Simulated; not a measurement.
# Ag4Na2, a composed functional: a self-consistent calculation at fixed positions

Program: an electronic-structure code (development build), plane waves with its own PAW datasets. The cell is strained, with displaced atoms. It was generated, and needn't be a real material.

## Input

Lengths are in Å, energies in eV and positions fractional. Keys for the starting density, mixing and convergence are left out.

```yaml
crystal:
  lattice:
    - [-0.044621, 4.145073, 3.980874]
    - [4.087118, -0.033671, 3.969924]
    - [4.077949, 4.124955, -0.024503]
  atoms:
    - { symbol: Ag, position: [0.709935, 0.569418, 0.577175] }
    - { symbol: Ag, position: [0.203048, 0.639424, 0.56506] }
    - { symbol: Ag, position: [0.582875, 0.656451, 0.13293] }
    - { symbol: Ag, position: [0.627459, 0.087592, 0.617916] }
    - { symbol: Na, position: [0.098586, 0.941847, 0.976628] }
    - { symbol: Na, position: [0.263449, 0.27767, 0.236155] }
kpoints:
  mp_grid: { grid: [2, 2, 2], shift: [0, 0, 0] }
magnetization:
  spin_polarized: false
scf:
  occupations: { method: fermi_dirac }
hamiltonian:
  pseudopotentials: { kind: paw }
  xc: { preset: r2scan0, exx: 0.188 }
basis:
  ecutwfc: 500
```

## Result

The hybrid ran on the mesh above. Its free energy and density were then corrected to a 4×4×4 mesh, by adding the change that an r2SCAN run showed between the two meshes.

- Free energy: -33389.9160 eV per cell, -5564.9860 eV per atom (its zero depends on the PAW datasets)
- Valence electrons: 94
- k-points at the start of the run: 8
- Spin: not polarised

Electrons near each atom are the smooth valence density's integral over a sphere (radii in Å: Ag 1.40, Na 1.40). The spheres may overlap, only waves up to 11 Å⁻¹ are summed, and the values aren't ionic charges.

| Atom | Electrons |
|---|---|
| Ag 1 | 18.05 |
| Ag 2 | 18.18 |
| Ag 3 | 18.20 |
| Ag 4 | 18.03 |
| Na 5 | 8.29 |
| Na 6 | 8.27 |

Long-wave Fourier components of the smooth valence density, as its integral over the cell times exp(-iG·r), in electrons:

| h k l | d, Å | Re | Im |
|---|---|---|---|
| 1 0 0 | 4.739 | -18.7 | 7.41 |
| 0 1 0 | 4.722 | -14.0 | 19.1 |
| 0 0 1 | 4.710 | -21.5 | 6.16 |
| 1 1 1 | 4.671 | -13.5 | -14.8 |
| 1 0 1 | 4.152 | -5.44 | -3.49 |
| 0 1 1 | 4.104 | 12.1 | 6.91 |
| 1 1 0 | 3.987 | 3.19 | -2.54 |
| 1 -1 0 | 2.938 | 5.69 | -0.99 |
| 1 1 2 | 2.900 | 13.3 | 0.95 |
| 0 1 -1 | 2.881 | 11.7 | -5.76 |
| 1 0 -1 | 2.873 | 12.0 | -9.87 |
| 2 1 1 | 2.871 | 14.2 | 13.3 |
| 1 2 1 | 2.848 | 14.5 | -17.5 |
| 1 -1 1 | 2.501 | 26.5 | -20.8 |

This state isn't known to be the ground state.
